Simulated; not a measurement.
# Se4Na2Fe2, PBE: a self-consistent calculation at fixed positions

Program: an electronic-structure code (development build), plane waves with its own PAW datasets. The cell is a known structure type with other elements put in, then strained and with its atoms displaced. It was generated, and needn't be a real material.

## Input

Lengths are in Å, energies in eV and positions fractional. Keys for the starting density, mixing and convergence are left out.

```yaml
crystal:
  lattice:
    - [0.125902, 0.040669, 5.687839]
    - [6.47205, 0.051107, 0.14572]
    - [3.217353, 5.781263, -2.730278]
  atoms:
    - { symbol: Se, position: [0.878939, 0.064993, 0.231438] }
    - { symbol: Se, position: [0.640936, 0.921492, 0.823734] }
    - { symbol: Se, position: [0.116862, 0.350812, 0.728615] }
    - { symbol: Se, position: [0.326353, 0.694929, 0.185096] }
    - { symbol: Na, position: [0.284564, 0.722488, 0.566372] }
    - { symbol: Na, position: [0.772907, 0.281631, 0.471018] }
    - { symbol: Fe, position: [0.968016, 0.011418, 0.001516] }
    - { symbol: Fe, position: [0.492007, 0.012388, 0.02073] }
kpoints:
  mp_grid: { grid: [4, 3, 3], shift: [0.0, 0.5, 0.0] }
magnetization:
  spin_polarized: false
scf:
  occupations: { method: fermi_dirac }
  lower_state_search: "off"
hamiltonian:
  pseudopotentials: { kind: paw }
  xc: pbe
basis:
  ecutwfc: 420
```

## Result

- Free energy: -33811.7080 eV per cell, -4226.4635 eV per atom (its zero depends on the PAW datasets)
- Energy extrapolated to zero smearing: -33811.5527 eV per cell
- Valence electrons: 114
- k-points at the start of the run: 19
- Spin: not polarised

Electrons near each atom are the smooth valence density's integral over a sphere (radii in Å: Se 1.40, Na 1.40, Fe 1.40). The spheres may overlap, only waves up to 11 Å⁻¹ are summed, and the values aren't ionic charges.

| Atom | Electrons |
|---|---|
| Se 1 | 15.40 |
| Se 2 | 15.37 |
| Se 3 | 15.06 |
| Se 4 | 15.09 |
| Na 5 | 8.39 |
| Na 6 | 8.44 |
| Fe 7 | 16.38 |
| Fe 8 | 16.00 |

Long-wave Fourier components of the smooth valence density, as its integral over the cell times exp(-iG·r), in electrons:

| h k l | d, Å | Re | Im |
|---|---|---|---|
| 0 0 1 | 5.775 | 25.3 | -0.54 |
| 0 1 1 | 5.679 | 45.0 | -0.44 |
| 0 1 0 | 5.607 | 37.8 | 0.83 |
| 1 0 0 | 5.127 | 4.47 | 0.82 |
| 1 0 -1 | 5.072 | -8.61 | 4.59 |
| 1 1 0 | 4.366 | 14.7 | 4.43 |
| 1 -1 -1 | 4.178 | 14.1 | 6.57 |
| 1 1 1 | 3.518 | -9.60 | -33.6 |
| 1 1 -1 | 3.449 | -10.9 | 46.7 |
| 1 -1 0 | 3.385 | -18.1 | 46.6 |
| 1 -1 -2 | 3.384 | -14.0 | -39.0 |
| 0 1 2 | 3.330 | 21.3 | 6.69 |
| 0 1 -1 | 3.286 | 25.5 | 12.7 |
| 0 2 1 | 3.233 | 3.21 | -5.53 |

This state isn't known to be the ground state.
